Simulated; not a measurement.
# SrZrO3, LDA: a self-consistent calculation at fixed positions

Program: an electronic-structure code (development build), plane waves with its own PAW datasets. The cell matches entry 1010901 of the Crystallography Open Database, at 0.986 times its volume per atom.

## Input

Lengths are in Å, energies in eV and positions fractional. Keys for the starting density, mixing and convergence are left out.

```yaml
crystal:
  lattice:
    - [4.074371, 0.0, 0.0]
    - [0.0, 4.074371, 0.0]
    - [0.0, 0.0, 4.074371]
  atoms:
    - { symbol: Sr, position: [0.0, 0.0, 0.0] }
    - { symbol: Zr, position: [0.5, 0.5, 0.5] }
    - { symbol: O, position: [0.0, 0.0, 0.5] }
    - { symbol: O, position: [0.5, 0.0, 0.0] }
    - { symbol: O, position: [0.0, 0.5, 0.0] }
kpoints:
  mp_grid: { grid: [5, 5, 5], shift: [0.0, 0.0, 0.0] }
magnetization:
  spin_polarized: false
scf:
  occupations: { method: methfessel_paxton, width: 0.157 }
  lower_state_search: "off"
hamiltonian:
  pseudopotentials: { kind: paw }
  xc: lda
basis:
  ecutwfc: 420
```

## Result

- Free energy: -9183.2738 eV per cell, -1836.6548 eV per atom (its zero depends on the PAW datasets)
- Energy extrapolated to zero smearing: -9183.2693 eV per cell
- Valence electrons: 40
- k-points at the start of the run: 10
- Spin: not polarised

Electrons near each atom are the smooth valence density's integral over a sphere (radii in Å: Sr 1.40, Zr 1.40, O 0.95). The spheres may overlap, only waves up to 11 Å⁻¹ are summed, and the values aren't ionic charges.

| Atom | Electrons |
|---|---|
| Sr 1 | 9.49 |
| Zr 2 | 9.45 |
| O 3 | 5.62 |
| O 4 | 5.62 |
| O 5 | 5.62 |

Long-wave Fourier components of the smooth valence density, as its integral over the cell times exp(-iG·r), in electrons:

| h k l | d, Å | Re | Im |
|---|---|---|---|
| 0 0 1 | 4.074 | 4.08 | 0.00 |
| 0 1 0 | 4.074 | 4.08 | 0.00 |
| 1 0 0 | 4.074 | 4.08 | 0.00 |
| 0 1 1 | 2.881 | 5.69 | 0.00 |
| 0 1 -1 | 2.881 | 5.69 | 0.00 |
| 1 0 1 | 2.881 | 5.69 | 0.00 |
| 1 0 -1 | 2.881 | 5.69 | 0.00 |
| 1 1 0 | 2.881 | 5.69 | 0.00 |
| 1 -1 0 | 2.881 | 5.69 | 0.00 |
| 1 1 1 | 2.352 | -11.8 | 0.00 |
| 1 1 -1 | 2.352 | -11.8 | 0.00 |
| 1 -1 1 | 2.352 | -11.8 | 0.00 |
| 1 -1 -1 | 2.352 | -11.8 | 0.00 |
| 0 0 2 | 2.037 | 15.0 | 0.00 |

This state isn't known to be the ground state.
